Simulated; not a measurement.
# Y2Pd4Sn2, RPBE with spin-orbit coupling: a self-consistent calculation at fixed positions

Program: an electronic-structure code (development build), plane waves with its own PAW datasets. The cell is strained, with displaced atoms. It was generated, and needn't be a real material.

## Input

Lengths are in Å, energies in eV and positions fractional. Keys for the starting density, mixing and convergence are left out.

```yaml
crystal:
  lattice:
    - [-3.417306, 0.036941, 3.402169]
    - [3.352334, -0.018577, 3.337198]
    - [-0.055518, 6.74626, 0.018364]
  atoms:
    - { symbol: "Y", position: [0.013566, 0.03075, 0.50837] }
    - { symbol: "Y", position: [0.5074, 0.496507, 0.985866] }
    - { symbol: Pd, position: [0.925078, 0.500783, 0.269978], spin: 1, spin_axis: [-0.00823, 0.99996, 0.00272] }
    - { symbol: Pd, position: [0.490371, 0.013328, 0.777789], spin: 1, spin_axis: [-0.00823, 0.99996, 0.00272] }
    - { symbol: Pd, position: [0.994072, 0.562492, 0.734735], spin: 1, spin_axis: [-0.00823, 0.99996, 0.00272] }
    - { symbol: Pd, position: [0.436866, 0.003364, 0.218486], spin: 1, spin_axis: [-0.00823, 0.99996, 0.00272] }
    - { symbol: Sn, position: [0.985033, 0.009213, 0.021092] }
    - { symbol: Sn, position: [0.491285, 0.532645, 0.493834] }
kpoints:
  mp_grid: { grid: [4, 4, 3], shift: [0.5, 0.5, 0.5] }
magnetization:
  noncollinear: true
  spin_orbit: true
scf:
  occupations: { method: fermi_dirac, width: 0.1492 }
hamiltonian:
  pseudopotentials: { kind: paw_fr }
  xc: rpbe
basis:
  ecutwfc: 420
```

## Result

- Free energy: -47718.7683 eV per cell, -5964.8460 eV per atom (its zero depends on the PAW datasets)
- Energy extrapolated to zero smearing: -47718.6501 eV per cell
- Valence electrons: 122
- k-points at the start of the run: 48
- Spin: spinor wavefunctions, with every site's spin moment under 0.01 μB

Electrons near each atom are the smooth valence density's integral over a sphere (radii in Å: Y 1.40, Pd 1.40, Sn 1.40). The spheres may overlap, only waves up to 11 Å⁻¹ are summed, and the values aren't ionic charges.

| Atom | Electrons |
|---|---|
| Y 1 | 9.00 |
| Y 2 | 9.05 |
| Pd 3 | 17.41 |
| Pd 4 | 17.37 |
| Pd 5 | 17.36 |
| Pd 6 | 17.41 |
| Sn 7 | 12.36 |
| Sn 8 | 12.33 |

Long-wave Fourier components of the smooth valence density, as the integral over the cell of the density times exp(-iG·r), in electrons:

| h k l | d, Å | Re | Im |
|---|---|---|---|
| 0 0 1 | 6.745 | 2.34 | -0.67 |
| 1 0 0 | 4.822 | -0.52 | 0.79 |
| 0 1 0 | 4.730 | 1.14 | 4.16 |
| 1 0 1 | 3.951 | -0.34 | -0.38 |
| 1 0 -1 | 3.894 | -3.10 | 1.07 |
| 0 1 -1 | 3.887 | 18.4 | -2.04 |
| 0 1 1 | 3.859 | 9.82 | -2.35 |
| 1 -1 0 | 3.384 | -17.7 | -14.3 |
| 0 0 2 | 3.373 | -19.1 | -1.04 |
| 1 1 0 | 3.369 | -18.3 | -8.50 |
| 1 -1 1 | 3.045 | -4.95 | -3.74 |
| 1 1 1 | 3.020 | -15.4 | 0.21 |
| 1 1 -1 | 3.008 | 12.2 | 4.36 |
| 1 -1 -1 | 3.005 | 1.57 | -0.05 |

This state isn't known to be the ground state.
